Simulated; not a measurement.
# SiTi6B, PBE: a self-consistent calculation at fixed positions

Program: an electronic-structure code (development build), plane waves with its own PAW datasets. The cell is a crystal's, with a point defect. It was generated, and needn't be a real material.

## Input

Lengths are in Å, energies in eV and positions fractional. Keys for the starting density, mixing and convergence are left out.

```yaml
crystal:
  lattice:
    - [3.282745, 5.823604, 0.107405]
    - [-3.344006, 5.858973, 0.002712]
    - [0.051376, 0.031199, 3.296692]
  atoms:
    - { symbol: Si, position: [0.339076, 0.328959, 0.503851] }
    - { symbol: Ti, position: [0.607232, 0.392392, 0.008156] }
    - { symbol: Ti, position: [0.411718, 0.992081, 0.981519] }
    - { symbol: Ti, position: [0.010187, 0.594082, 0.974456] }
    - { symbol: Ti, position: [0.244775, 0.755105, 0.476038] }
    - { symbol: Ti, position: [0.762757, 0.984386, 0.486774] }
    - { symbol: Ti, position: [0.006105, 0.240671, 0.501741] }
    - { symbol: B, position: [0.998082, 0.994449, 0.985537] }
kpoints:
  mp_grid: { grid: [3, 3, 6], shift: [0.0, 0.0, 0.0] }
magnetization:
  spin_polarized: false
scf:
  occupations: { method: cold, width: 0.2175 }
  lower_state_search: "off"
hamiltonian:
  pseudopotentials: { kind: paw }
  xc: pbe
basis:
  ecutwfc: 420
```

## Result

- Free energy: -15791.6147 eV per cell, -1973.9518 eV per atom (its zero depends on the PAW datasets)
- Energy extrapolated to zero smearing: -15791.6334 eV per cell
- Valence electrons: 79
- k-points at the start of the run: 28
- Spin: not polarised

Electrons near each atom are the smooth valence density's integral over a sphere (radii in Å: Si 1.40, Ti 1.40, B 1.15). The spheres may overlap, only waves up to 11 Å⁻¹ are summed, and the values aren't ionic charges.

| Atom | Electrons |
|---|---|
| Si 1 | 3.79 |
| Ti 2 | 10.89 |
| Ti 3 | 10.88 |
| Ti 4 | 10.94 |
| Ti 5 | 11.12 |
| Ti 6 | 11.14 |
| Ti 7 | 11.07 |
| B 8 | 2.89 |

Long-wave Fourier components of the smooth valence density, as its integral over the cell times exp(-iG·r), in electrons:

| h k l | d, Å | Re | Im |
|---|---|---|---|
| 1 1 0 | 5.840 | 5.09 | 3.18 |
| 0 1 0 | 5.789 | 6.04 | -1.69 |
| 1 0 0 | 5.735 | 5.92 | -2.54 |
| 1 2 0 | 3.373 | -15.4 | -1.97 |
| 2 1 0 | 3.341 | -13.6 | 2.09 |
| 1 -1 0 | 3.312 | -14.5 | -0.50 |
| 0 0 1 | 3.295 | 0.17 | 0.23 |
| 2 2 0 | 2.920 | 5.08 | -1.34 |
| 1 0 1 | 2.903 | -10.3 | 2.21 |
| 0 2 0 | 2.895 | 4.80 | 2.89 |
| 1 1 1 | 2.894 | -9.06 | -3.39 |
| 0 1 -1 | 2.886 | -10.5 | 0.46 |
| 2 0 0 | 2.867 | 5.47 | -0.55 |
| 1 1 -1 | 2.847 | -9.78 | 2.38 |

This state isn't known to be the ground state.
